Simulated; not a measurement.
# Fe2Al4O8, PBE: a self-consistent calculation at fixed positions

Program: an electronic-structure code (development build), plane waves with its own PAW datasets. The cell matches entry 9000939 of the Crystallography Open Database, at 1.047 times its volume per atom.

## Input

Lengths are in Å, energies in eV and positions fractional. Keys for the starting density, mixing and convergence are left out.

```yaml
crystal:
  lattice:
    - [0.0, 4.141236, 4.141236]
    - [4.141236, 0.0, 4.141236]
    - [4.141236, 4.141236, 0.0]
  atoms:
    - { symbol: Fe, position: [0.125, 0.125, 0.125] }
    - { symbol: Fe, position: [0.875, 0.875, 0.875] }
    - { symbol: Al, position: [0.5, 0.5, 0.5] }
    - { symbol: Al, position: [0.0, 0.5, 0.5] }
    - { symbol: Al, position: [0.5, 0.5, 0.0] }
    - { symbol: Al, position: [0.5, 0.0, 0.5] }
    - { symbol: O, position: [0.2633, 0.2633, 0.2633] }
    - { symbol: O, position: [0.2899, 0.7367, 0.7367] }
    - { symbol: O, position: [0.2633, 0.2633, 0.7101] }
    - { symbol: O, position: [0.7367, 0.2899, 0.7367] }
    - { symbol: O, position: [0.7101, 0.2633, 0.2633] }
    - { symbol: O, position: [0.7367, 0.7367, 0.7367] }
    - { symbol: O, position: [0.2633, 0.7101, 0.2633] }
    - { symbol: O, position: [0.7367, 0.7367, 0.2899] }
kpoints:
  mp_grid: { grid: [4, 4, 4], shift: [0.0, 0.0, 0.0] }
magnetization:
  spin_polarized: false
scf:
  occupations: { method: fermi_dirac }
  lower_state_search: "off"
hamiltonian:
  pseudopotentials: { kind: paw }
  xc: pbe
basis:
  ecutwfc: 420
```

## Result

- Free energy: -15659.8547 eV per cell, -1118.5611 eV per atom (its zero depends on the PAW datasets)
- Energy extrapolated to zero smearing: -15659.5994 eV per cell
- Valence electrons: 92
- k-points at the start of the run: 8
- Spin: not polarised

Electrons near each atom are the smooth valence density's integral over a sphere (radii in Å: Fe 1.40, Al 1.40, O 0.95). The spheres may overlap, only waves up to 11 Å⁻¹ are summed, and the values aren't ionic charges.

| Atom | Electrons |
|---|---|
| Fe 1 | 15.81 |
| Fe 2 | 15.81 |
| Al 3 | 3.30 |
| Al 4 | 3.30 |
| Al 5 | 3.30 |
| Al 6 | 3.30 |
| O 7 | 5.79 |
| O 8 | 5.79 |
| O 9 | 5.79 |
| O 10 | 5.79 |
| O 11 | 5.79 |
| O 12 | 5.79 |
| O 13 | 5.79 |
| O 14 | 5.79 |

Long-wave Fourier components of the smooth valence density, as its integral over the cell times exp(-iG·r), in electrons:

| h k l | d, Å | Re | Im |
|---|---|---|---|
| 0 0 1 | 4.782 | 11.1 | 0.00 |
| 0 1 0 | 4.782 | 11.1 | 0.00 |
| 1 0 0 | 4.782 | 11.1 | 0.00 |
| 1 1 1 | 4.782 | -11.1 | 0.00 |
| 0 1 -1 | 2.928 | 23.5 | 0.00 |
| 1 0 -1 | 2.928 | 23.5 | 0.00 |
| 1 1 2 | 2.928 | -23.5 | 0.00 |
| 1 2 1 | 2.928 | -23.5 | 0.00 |
| 1 -1 0 | 2.928 | 23.5 | 0.00 |
| 2 1 1 | 2.928 | -23.5 | 0.00 |
| 1 1 -1 | 2.497 | 13.3 | 0.00 |
| 1 2 0 | 2.497 | -13.3 | 0.00 |
| 2 1 0 | 2.497 | -13.3 | 0.00 |
| 2 2 1 | 2.497 | -13.3 | 0.00 |

This state isn't known to be the ground state.
